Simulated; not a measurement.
# BiOs2O6Dy, PBE: a self-consistent calculation at fixed positions

Program: an electronic-structure code (development build), plane waves with its own PAW datasets. The cell is a known structure type with other elements put in, then strained and with its atoms displaced. It was generated, and needn't be a real material.

## Input

Lengths are in Å, energies in eV and positions fractional. Keys for the starting density, mixing and convergence are left out.

```yaml
crystal:
  lattice:
    - [-0.011925, 3.954589, 3.961074]
    - [3.961262, -0.029581, 3.97873]
    - [3.859729, 3.870711, 0.071953]
  atoms:
    - { symbol: Bi, position: [0.002973, 0.995452, 1.0e-05] }
    - { symbol: Os, position: [0.242077, 0.253878, 0.249511] }
    - { symbol: Os, position: [0.750643, 0.755518, 0.746997] }
    - { symbol: O, position: [0.77432, 0.242932, 0.222144] }
    - { symbol: O, position: [0.232618, 0.767707, 0.239062] }
    - { symbol: O, position: [0.232047, 0.76665, 0.763299] }
    - { symbol: O, position: [0.767335, 0.236217, 0.762668] }
    - { symbol: O, position: [0.22867, 0.234305, 0.761632] }
    - { symbol: O, position: [0.760029, 0.774652, 0.225832] }
    - { symbol: Dy, position: [0.496831, 0.499227, 0.497492] }
kpoints:
  mp_grid: { grid: [4, 4, 4], shift: [0.0, 0.0, 0.0] }
magnetization:
  spin_polarized: false
scf:
  occupations: { method: fermi_dirac }
  lower_state_search: "off"
hamiltonian:
  pseudopotentials: { kind: paw }
  xc: pbe
basis:
  ecutwfc: 420
```

## Result

- Free energy: -49148.7059 eV per cell, -4914.8706 eV per atom (its zero depends on the PAW datasets)
- Energy extrapolated to zero smearing: -49148.2021 eV per cell
- Valence electrons: 103
- k-points at the start of the run: 36
- Spin: not polarised

Electrons near each atom are the smooth valence density's integral over a sphere (radii in Å: Bi 1.40, Os 1.40, O 0.95, Dy 1.40). The spheres may overlap, only waves up to 11 Å⁻¹ are summed, and the values aren't ionic charges.

| Atom | Electrons |
|---|---|
| Bi 1 | 15.34 |
| Os 2 | 14.13 |
| Os 3 | 14.13 |
| O 4 | 5.80 |
| O 5 | 5.81 |
| O 6 | 5.82 |
| O 7 | 5.78 |
| O 8 | 5.81 |
| O 9 | 5.81 |
| Dy 10 | 18.63 |

Long-wave Fourier components of the smooth valence density, as its integral over the cell times exp(-iG·r), in electrons:

| h k l | d, Å | Re | Im |
|---|---|---|---|
| 0 1 0 | 4.590 | -1.78 | 0.15 |
| 1 0 0 | 4.563 | -0.83 | -0.49 |
| 1 1 1 | 4.544 | -2.82 | -0.50 |
| 0 0 1 | 4.434 | -1.95 | -0.14 |
| 1 1 0 | 3.933 | 12.7 | -0.08 |
| 1 0 1 | 3.926 | 12.6 | 0.66 |
| 0 1 1 | 3.914 | 12.6 | 0.78 |
| 1 -1 0 | 2.813 | 27.9 | 1.08 |
| 1 2 1 | 2.807 | 27.9 | 0.28 |
| 2 1 1 | 2.799 | 27.8 | 0.37 |
| 0 1 -1 | 2.759 | 27.4 | -0.62 |
| 1 0 -1 | 2.743 | 27.4 | 0.73 |
| 1 1 2 | 2.732 | 27.0 | 1.55 |
| 0 2 1 | 2.393 | -4.60 | 0.05 |

This state isn't known to be the ground state.
